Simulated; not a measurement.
# InAg2Y, LDA with spin-orbit coupling: a self-consistent calculation at fixed positions

Program: an electronic-structure code (development build), plane waves with its own PAW datasets. The cell is a known structure type with other elements put in, at an estimated volume, with no exact symmetry. It was generated, and needn't be a real material.

## Input

Lengths are in Å, energies in eV and positions fractional. Keys for the starting density, mixing and convergence are left out.

```yaml
crystal:
  lattice:
    - [0.00146508, 3.54429124, 3.54086604]
    - [3.53777053, 0.0039012, 3.53842891]
    - [3.53134201, 3.5354256, 0.01032972]
  atoms:
    - { symbol: In, position: [0.006376, 0.021089, 0.971326] }
    - { symbol: Ag, position: [0.225044, 0.263825, 0.246675] }
    - { symbol: Ag, position: [0.74121, 0.780446, 0.745173] }
    - { symbol: "Y", position: [0.506481, 0.485626, 0.518878] }
kpoints:
  mp_grid: { grid: [5, 5, 5], shift: [0.5, 0.0, 0.5] }
magnetization:
  noncollinear: true
  spin_orbit: true
scf:
  occupations: { method: fermi_dirac }
hamiltonian:
  pseudopotentials: { kind: paw_fr }
  xc: lda
basis:
  ecutwfc: 420
```

## Result

- Free energy: -24127.5084 eV per cell, -6031.8771 eV per atom (its zero depends on the PAW datasets)
- Energy extrapolated to zero smearing: -24127.4801 eV per cell
- Valence electrons: 62
- k-points at the start of the run: 63
- Spin: spinor wavefunctions, with every site's spin moment under 0.01 μB

Electrons near each atom are the smooth valence density's integral over a sphere (radii in Å: In 1.40, Ag 1.40, Y 1.40). The spheres may overlap, only waves up to 11 Å⁻¹ are summed, and the values aren't ionic charges.

| Atom | Electrons |
|---|---|
| In 1 | 11.46 |
| Ag 2 | 18.09 |
| Ag 3 | 18.09 |
| Y 4 | 8.84 |

Long-wave Fourier components of the smooth valence density, as the integral over the cell of the density times exp(-iG·r), in electrons:

| h k l | d, Å | Re | Im |
|---|---|---|---|
| 1 1 1 | 4.088 | -0.47 | 0.58 |
| 1 0 0 | 4.086 | 3.99 | 0.08 |
| 0 1 0 | 4.082 | 3.98 | -2.11 |
| 0 0 1 | 4.072 | 2.23 | 2.53 |
| 1 0 1 | 3.538 | -13.2 | -3.49 |
| 1 1 0 | 3.534 | -13.2 | -0.24 |
| 0 1 1 | 3.534 | -13.1 | 3.42 |
| 2 1 1 | 2.505 | 31.6 | 1.46 |
| 1 -1 0 | 2.502 | 31.2 | 5.30 |
| 1 2 1 | 2.502 | 31.4 | -3.81 |
| 1 1 2 | 2.498 | 31.6 | 0.80 |
| 1 0 -1 | 2.496 | 31.6 | 0.68 |
| 0 1 -1 | 2.496 | 31.1 | -4.61 |
| 2 0 1 | 2.135 | 0.26 | 0.75 |

This state isn't known to be the ground state.
